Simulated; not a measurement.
# SbK2O6Nd, PBE +U: a self-consistent calculation at fixed positions

Program: an electronic-structure code (development build), plane waves with its own PAW datasets. The cell is a known structure type with other elements put in, at an estimated volume. It was generated, and needn't be a real material.

## Input

Lengths are in Å, energies in eV and positions fractional. Keys for the starting density, mixing and convergence are left out.

```yaml
crystal:
  lattice:
    - [0.0, 4.22346454, 4.22346454]
    - [4.22346454, 0.0, 4.22346454]
    - [4.22346454, 4.22346454, 0.0]
  atoms:
    - { symbol: Sb, position: [0.0, 0.0, 0.0] }
    - { symbol: K, position: [0.25, 0.25, 0.25] }
    - { symbol: K, position: [0.75, 0.75, 0.75] }
    - { symbol: O, position: [0.765, 0.235, 0.235] }
    - { symbol: O, position: [0.235, 0.765, 0.235] }
    - { symbol: O, position: [0.235, 0.765, 0.765] }
    - { symbol: O, position: [0.765, 0.235, 0.765] }
    - { symbol: O, position: [0.235, 0.235, 0.765] }
    - { symbol: O, position: [0.765, 0.765, 0.235] }
    - { symbol: Nd, position: [0.5, 0.5, 0.5] }
kpoints:
  mp_grid: { grid: [4, 4, 4], shift: [0.0, 0.0, 0.0] }
magnetization:
  spin_polarized: true
scf:
  occupations: { method: fermi_dirac }
hamiltonian:
  pseudopotentials: { kind: paw }
  xc: pbe
  hubbard:
    projectors: all-electron-ortho-atomic
    sites: [{ species: Nd, l: f, u_eff: 2.15 }]
basis:
  ecutwfc: 420
```

## Result

- Free energy: -20298.4092 eV per cell, -2029.8409 eV per atom (its zero depends on the PAW datasets)
- Energy extrapolated to zero smearing: -20298.3378 eV per cell
- Valence electrons: 83
- k-points at the start of the run: 36 (the crystal's symmetry wasn't imposed)
- Spin: collinear
- Total spin moment of the cell: about 1.1 μB

Electrons near each atom are the smooth valence density's integral over a sphere (radii in Å: Sb 1.40, K 1.40, O 0.95, Nd 1.40). The spheres may overlap, only waves up to 11 Å⁻¹ are summed, and the values aren't ionic charges. The spin moments are the program's own, from other spheres that don't overlap.

| Atom | Electrons | Spin moment, μB |
|---|---|---|
| Sb 1 | 13.94 | 0.00 |
| K 2 | 7.86 | 0.00 |
| K 3 | 7.86 | 0.00 |
| O 4 | 5.66 | -0.19 |
| O 5 | 5.66 | -0.19 |
| O 6 | 5.66 | -0.19 |
| O 7 | 5.66 | -0.19 |
| O 8 | 5.66 | -0.19 |
| O 9 | 5.66 | -0.19 |
| Nd 10 | 11.68 | 2.27 |

Eigenvalues of the Hubbard occupation matrices (spin up; spin down):

- Nd 10 4f: 0.09 0.10 0.10 0.22 0.22 0.98 1.00; 0.00 0.02 0.04 0.04 0.07 0.07 0.07

Long-wave Fourier components of the smooth valence density, as its integral over the cell times exp(-iG·r), in electrons:

| h k l | d, Å | Re | Im |
|---|---|---|---|
| 0 0 1 | 4.877 | 4.73 | 0.00 |
| 0 1 0 | 4.877 | 4.73 | 0.00 |
| 1 0 0 | 4.877 | 4.73 | 0.00 |
| 1 1 1 | 4.877 | 4.73 | 0.00 |
| 0 1 1 | 4.223 | 17.7 | 0.00 |
| 1 0 1 | 4.223 | 17.7 | 0.00 |
| 1 1 0 | 4.223 | 17.7 | 0.00 |
| 0 1 -1 | 2.986 | 16.4 | 0.00 |
| 1 0 -1 | 2.986 | 16.4 | 0.00 |
| 1 1 2 | 2.986 | 16.4 | 0.00 |
| 1 2 1 | 2.986 | 16.4 | 0.00 |
| 1 -1 0 | 2.986 | 16.4 | 0.00 |
| 2 1 1 | 2.986 | 16.4 | 0.00 |
| 0 1 2 | 2.547 | 1.79 | 0.00 |

This state isn't known to be the ground state. An open f shell has many self-consistent states, and a run often ends in a higher one.
